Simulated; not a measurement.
# Al4Eu2, PBE with spin-orbit coupling: a self-consistent calculation at fixed positions

Program: an electronic-structure code (development build), plane waves with its own PAW datasets. The cell matches entry 1539593 of the Crystallography Open Database, at 1.002 times its volume per atom.

## Input

Lengths are in Å, energies in eV and positions fractional. Keys for the starting density, mixing and convergence are left out.

```yaml
crystal:
  lattice:
    - [0.0, 4.068394, 4.068394]
    - [4.068394, 0.0, 4.068394]
    - [4.068394, 4.068394, 0.0]
  atoms:
    - { symbol: Al, position: [0.625, 0.625, 0.625] }
    - { symbol: Al, position: [0.125, 0.625, 0.625] }
    - { symbol: Al, position: [0.625, 0.625, 0.125] }
    - { symbol: Al, position: [0.625, 0.125, 0.625] }
    - { symbol: Eu, position: [0.0, 0.0, 0.0], spin: 7, spin_axis: [0.70711, 0.70711, 0.0] }
    - { symbol: Eu, position: [0.25, 0.25, 0.25], spin: 7, spin_axis: [0.70711, 0.70711, 0.0] }
kpoints:
  mp_grid: { grid: [4, 4, 4], shift: [0.0, 0.0, 0.0] }
magnetization:
  noncollinear: true
  spin_orbit: true
scf:
  occupations: { method: cold, width: 0.0257 }
hamiltonian:
  pseudopotentials: { kind: paw_fr }
  xc: pbe
basis:
  ecutwfc: 420
```

## Result

- Free energy: -19704.1265 eV per cell, -3284.0211 eV per atom (its zero depends on the PAW datasets)
- Energy extrapolated to zero smearing: -19704.1260 eV per cell
- Valence electrons: 46
- k-points at the start of the run: 18
- Spin: spinor wavefunctions
- Total spin moment of the cell: about (9.5, 9.5, 0.0) μB

Electrons near each atom are the smooth valence density's integral over a sphere (radii in Å: Al 1.40, Eu 1.40). The spheres may overlap, only waves up to 11 Å⁻¹ are summed, and the values aren't ionic charges. The spin moments are the program's own, under a smooth weight round each atom that overlaps its neighbours', so an atom can show some of a neighbour's spin and they needn't add up to the total.

| Atom | Electrons | Spin moment (x, y, z), μB |
|---|---|---|
| Al 1 | 2.02 | -0.02, -0.02, 0.00 |
| Al 2 | 2.02 | -0.02, -0.02, 0.00 |
| Al 3 | 2.02 | -0.02, -0.02, 0.00 |
| Al 4 | 2.02 | -0.02, -0.02, 0.00 |
| Eu 5 | 14.82 | 4.43, 4.43, 0.00 |
| Eu 6 | 14.82 | 4.43, 4.43, 0.00 |

Long-wave Fourier components of the smooth valence density, as its integral over the cell times exp(-iG·r), in electrons:

| h k l | d, Å | Re | Im |
|---|---|---|---|
| 0 0 1 | 4.698 | 10.8 | -10.8 |
| 0 1 0 | 4.698 | 10.8 | -10.8 |
| 1 0 0 | 4.698 | 10.8 | -10.8 |
| 1 1 1 | 4.698 | 10.8 | 10.8 |
| 0 1 -1 | 2.877 | 18.6 | 0.00 |
| 1 0 -1 | 2.877 | 18.6 | 0.00 |
| 1 1 2 | 2.877 | 18.5 | 0.00 |
| 1 2 1 | 2.877 | 18.6 | 0.00 |
| 1 -1 0 | 2.877 | 18.6 | 0.00 |
| 2 1 1 | 2.877 | 18.6 | 0.00 |
| 0 1 2 | 2.453 | 8.05 | 8.05 |
| 0 2 1 | 2.453 | 8.05 | 8.05 |
| 1 0 2 | 2.453 | 8.05 | 8.05 |
| 1 1 -1 | 2.453 | 8.05 | -8.05 |

This state isn't known to be the ground state.
